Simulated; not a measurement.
# TlBr, LDA with spin-orbit coupling: a self-consistent calculation at fixed positions

Program: an electronic-structure code (development build), plane waves with its own PAW datasets. The cell is a known structure type with other elements put in, at an estimated volume. It was generated, and needn't be a real material.

## Input

Lengths are in Å, energies in eV and positions fractional. Keys for the starting density, mixing and convergence are left out.

```yaml
crystal:
  lattice:
    - [3.933164, 0.0, 0.0]
    - [0.0, 3.933164, 0.0]
    - [0.0, 0.0, 3.933164]
  atoms:
    - { symbol: Tl, position: [0.0, 0.0, 0.0] }
    - { symbol: Br, position: [0.5, 0.5, 0.5] }
kpoints:
  mp_grid: { grid: [5, 5, 5], shift: [0.5, 0.5, 0.5] }
magnetization:
  noncollinear: true
  spin_orbit: true
scf:
  occupations: { method: fermi_dirac }
hamiltonian:
  pseudopotentials: { kind: paw_fr }
  xc: lda
basis:
  ecutwfc: 420
```

## Result

- Free energy: -13876.2351 eV per cell, -6938.1176 eV per atom (its zero depends on the PAW datasets)
- Energy extrapolated to zero smearing: -13876.2350 eV per cell
- Valence electrons: 20
- k-points at the start of the run: 10
- Spin: spinor wavefunctions, with every site's spin moment under 0.01 μB

Electrons near each atom are the smooth valence density's integral over a sphere (radii in Å: Tl 1.40, Br 1.40). The spheres may overlap, only waves up to 11 Å⁻¹ are summed, and the values aren't ionic charges.

| Atom | Electrons |
|---|---|
| Tl 1 | 11.13 |
| Br 2 | 5.99 |

Long-wave Fourier components of the smooth valence density, as its integral over the cell times exp(-iG·r), in electrons:

| h k l | d, Å | Re | Im |
|---|---|---|---|
| 0 0 1 | 3.933 | 4.48 | 0.00 |
| 0 1 0 | 3.933 | 4.48 | 0.00 |
| 1 0 0 | 3.933 | 4.48 | 0.00 |
| 0 1 1 | 2.781 | 8.78 | 0.00 |
| 0 1 -1 | 2.781 | 8.78 | 0.00 |
| 1 0 1 | 2.781 | 8.78 | 0.00 |
| 1 0 -1 | 2.781 | 8.78 | 0.00 |
| 1 1 0 | 2.781 | 8.78 | 0.00 |
| 1 -1 0 | 2.781 | 8.78 | 0.00 |
| 1 1 1 | 2.271 | 3.48 | 0.00 |
| 1 1 -1 | 2.271 | 3.48 | 0.00 |
| 1 -1 1 | 2.271 | 3.48 | 0.00 |
| 1 -1 -1 | 2.271 | 3.48 | 0.00 |
| 0 0 2 | 1.967 | 4.36 | 0.00 |

This state isn't known to be the ground state.
